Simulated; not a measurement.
# Ni3B6Yb2, r2SCAN: a self-consistent calculation at fixed positions

Program: an electronic-structure code (development build), plane waves with its own PAW datasets. The cell is a slab in vacuum. It was generated, and needn't be a real material.

## Input

Lengths are in Å, energies in eV and positions fractional. Keys for the starting density, mixing and convergence are left out.

```yaml
crystal:
  lattice:
    - [5.787469, 0.0, 0.0]
    - [0.007198, 3.388553, 0.0]
    - [0.0, 0.0, 16.459886]
  atoms:
    - { symbol: Ni, position: [0.191861, 0.023061, 0.135626] }
    - { symbol: Ni, position: [0.629867, 0.020552, 0.316449] }
    - { symbol: B, position: [0.011602, 0.498956, 0.187927] }
    - { symbol: B, position: [0.824413, 0.543428, 0.260591] }
    - { symbol: B, position: [0.369259, 0.500868, 0.079069] }
    - { symbol: B, position: [0.596137, 0.495249, 0.02263] }
    - { symbol: B, position: [0.308502, 0.520747, 0.181964] }
    - { symbol: B, position: [0.527341, 0.544303, 0.264802] }
    - { symbol: Yb, position: [0.658415, 0.001569, 0.145929] }
    - { symbol: Yb, position: [0.143471, 0.040998, 0.29351] }
    - { symbol: Ni, position: [0.976457, 0.48795, 0.054996] }
kpoints:
  mp_grid: { grid: [3, 5, 1], shift: [0.0, 0.0, 0.0] }
magnetization:
  spin_polarized: false
scf:
  occupations: { method: fermi_dirac }
  lower_state_search: standard
hamiltonian:
  pseudopotentials: { kind: paw }
  xc: r2scan
basis:
  ecutwfc: 500
```

## Result

- Free energy: -46084.9616 eV per cell, -4189.5420 eV per atom (its zero depends on the PAW datasets)
- Energy extrapolated to zero smearing: -46084.8037 eV per cell
- Valence electrons: 120
- k-points at the start of the run: 8
- Spin: not polarised

Electrons near each atom are the smooth valence density's integral over a sphere (radii in Å: Ni 1.38, B 1.15, Yb 1.40). The spheres may overlap, only waves up to 11 Å⁻¹ are summed, and the values aren't ionic charges.

| Atom | Electrons |
|---|---|
| Ni 1 | 18.51 |
| Ni 2 | 17.90 |
| B 3 | 3.35 |
| B 4 | 3.25 |
| B 5 | 3.21 |
| B 6 | 2.60 |
| B 7 | 3.47 |
| B 8 | 3.17 |
| Yb 9 | 22.25 |
| Yb 10 | 22.24 |
| Ni 11 | 17.53 |

Long-wave Fourier components of the smooth valence density, as its integral over the cell times exp(-iG·r), in electrons:

| h k l | d, Å | Re | Im |
|---|---|---|---|
| 0 0 1 | 16.460 | 36.6 | -90.2 |
| 0 0 2 | 8.230 | -30.8 | -31.5 |
| 1 0 0 | 5.787 | 9.02 | 0.05 |
| 0 0 3 | 5.487 | 5.08 | -8.61 |
| 1 0 1 | 5.460 | 8.76 | -1.12 |
| 1 0 -1 | 5.460 | 12.5 | 3.15 |
| 1 0 2 | 4.734 | 7.92 | -1.72 |
| 1 0 -2 | 4.734 | 8.84 | 10.8 |
| 0 0 4 | 4.115 | -16.6 | -33.9 |
| 1 0 3 | 3.982 | 12.7 | -4.37 |
| 1 0 -3 | 3.982 | 3.81 | 6.80 |
| 0 1 0 | 3.389 | 38.9 | -8.55 |
| 1 0 4 | 3.354 | 8.66 | -17.7 |
| 1 0 -4 | 3.354 | 12.7 | 10.3 |

This state isn't known to be the ground state.
